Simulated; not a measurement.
# EuO2, a composed functional: a self-consistent calculation at fixed positions

Program: an electronic-structure code (development build), plane waves with its own PAW datasets. The cell is a known structure type with other elements put in, then strained and with its atoms displaced. It was generated, and needn't be a real material.

## Input

Lengths are in Å, energies in eV and positions fractional. Keys for the starting density, mixing and convergence are left out.

```yaml
crystal:
  lattice:
    - [-0.011703, 3.047191, 3.06217]
    - [3.028575, 0.006576, 3.043891]
    - [3.034566, 3.034903, 0.000585]
  atoms:
    - { symbol: Eu, position: [0.0143, 0.997444, 0.979604], spin: 7.0 }
    - { symbol: O, position: [0.275989, 0.266267, 0.269621] }
    - { symbol: O, position: [0.788687, 0.732118, 0.74939] }
kpoints:
  mp_grid: { grid: [3, 3, 3], shift: [0, 0, 0] }
magnetization:
  spin_polarized: true
scf:
  occupations: { method: fermi_dirac }
hamiltonian:
  pseudopotentials: { kind: paw }
  xc:
    exchange: pbe
    correlation: pbe
    exx: { coeff: 0.246, omega: 0.178 }
basis:
  ecutwfc: 420
```

## Result

The hybrid ran on the mesh above. Its free energy and density were then corrected to a 5×5×5 mesh, by adding the change that a PBE run showed between the two meshes.

- Free energy: -9903.2900 eV per cell, -3301.0967 eV per atom (its zero depends on the PAW datasets)
- Valence electrons: 29
- k-points at the start of the run: 14
- Spin: collinear
- Total spin moment of the cell: about 5.0 μB

Electrons near each atom are the smooth valence density's integral over a sphere (radii in Å: Eu 1.40, O 0.95). The spheres may overlap, only waves up to 11 Å⁻¹ are summed, and the values aren't ionic charges. The spin moments are the program's own, from other spheres that don't overlap.

| Atom | Electrons | Spin moment, μB |
|---|---|---|
| Eu 1 | 14.35 | 6.04 |
| O 2 | 5.44 | -0.81 |
| O 3 | 5.53 | -0.35 |

Long-wave Fourier components of the smooth valence density, as its integral over the cell times exp(-iG·r), in electrons:

| h k l | d, Å | Re | Im |
|---|---|---|---|
| 1 0 0 | 3.530 | 11.2 | -0.86 |
| 1 1 1 | 3.511 | 12.0 | 0.20 |
| 0 0 1 | 3.511 | 10.0 | 1.58 |
| 0 1 0 | 3.502 | 9.65 | 0.34 |
| 1 1 0 | 3.053 | 0.67 | 1.09 |
| 1 0 1 | 3.038 | 0.82 | 2.76 |
| 0 1 1 | 3.037 | 0.52 | 1.88 |
| 2 1 1 | 2.160 | 12.6 | -3.21 |
| 1 0 -1 | 2.159 | 12.8 | -2.35 |
| 1 -1 0 | 2.150 | 12.7 | -2.02 |
| 1 2 1 | 2.147 | 12.8 | -1.19 |
| 0 1 -1 | 2.147 | 12.9 | -0.31 |
| 1 1 2 | 2.146 | 12.6 | -0.88 |
| 2 1 0 | 1.845 | 5.16 | -0.91 |

This state isn't known to be the ground state.
